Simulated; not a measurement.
# YAsAgBiLi2, PBE: a self-consistent calculation at fixed positions

Program: an electronic-structure code (development build), plane waves with its own PAW datasets. The cell is a stack of two films. It was generated, and needn't be a real material.

## Input

Lengths are in Å, energies in eV and positions fractional. Keys for the starting density, mixing and convergence are left out.

```yaml
crystal:
  lattice:
    - [4.517695, -0.001238, -0.003364]
    - [-0.001476, 5.375517, -0.000689]
    - [-0.00475, -0.000816, 6.366973]
  atoms:
    - { symbol: "Y", position: [0.590495, 0.900431, 0.178359] }
    - { symbol: As, position: [0.587318, 0.399926, 0.176612] }
    - { symbol: Ag, position: [0.776942, 0.616293, 0.768293] }
    - { symbol: Bi, position: [0.250548, 0.616916, 0.532647] }
    - { symbol: Li, position: [0.259933, 0.115636, 0.780102] }
    - { symbol: Li, position: [0.765062, 0.117366, 0.533105] }
kpoints:
  mp_grid: { grid: [4, 4, 3], shift: [0.0, 0.5, 0.5] }
magnetization:
  spin_polarized: false
scf:
  occupations: { method: methfessel_paxton, width: 0.1948 }
  lower_state_search: "off"
hamiltonian:
  pseudopotentials: { kind: paw }
  xc: pbe
basis:
  ecutwfc: 420
```

## Result

- Free energy: -29101.5373 eV per cell, -4850.2562 eV per atom (its zero depends on the PAW datasets)
- Energy extrapolated to zero smearing: -29101.5367 eV per cell
- Valence electrons: 66
- k-points at the start of the run: 24
- Spin: not polarised

Electrons near each atom are the smooth valence density's integral over a sphere (radii in Å: Y 1.40, As 1.40, Ag 1.40, Bi 1.40, Li 1.40). The spheres may overlap, only waves up to 11 Å⁻¹ are summed, and the values aren't ionic charges.

| Atom | Electrons |
|---|---|
| Y 1 | 8.92 |
| As 2 | 14.07 |
| Ag 3 | 18.08 |
| Bi 4 | 12.92 |
| Li 5 | 2.46 |
| Li 6 | 2.57 |

Long-wave Fourier components of the smooth valence density, as its integral over the cell times exp(-iG·r), in electrons:

| h k l | d, Å | Re | Im |
|---|---|---|---|
| 0 0 1 | 6.367 | -2.53 | 2.42 |
| 0 1 0 | 5.375 | -21.6 | 13.0 |
| 1 0 0 | 4.518 | -14.2 | 15.0 |
| 0 1 -1 | 4.108 | 15.6 | 1.31 |
| 0 1 1 | 4.107 | -9.36 | -13.1 |
| 1 0 -1 | 3.687 | -4.47 | -3.13 |
| 1 0 1 | 3.682 | -8.65 | 28.7 |
| 1 -1 0 | 3.459 | 3.27 | -9.43 |
| 1 1 0 | 3.458 | 0.20 | -1.39 |
| 0 0 2 | 3.183 | -15.0 | -13.1 |
| 1 -1 -1 | 3.041 | 1.59 | -15.6 |
| 1 1 -1 | 3.040 | -13.8 | 6.31 |
| 1 -1 1 | 3.038 | 14.8 | -5.87 |
| 1 1 1 | 3.037 | 2.24 | -21.9 |

This state isn't known to be the ground state.
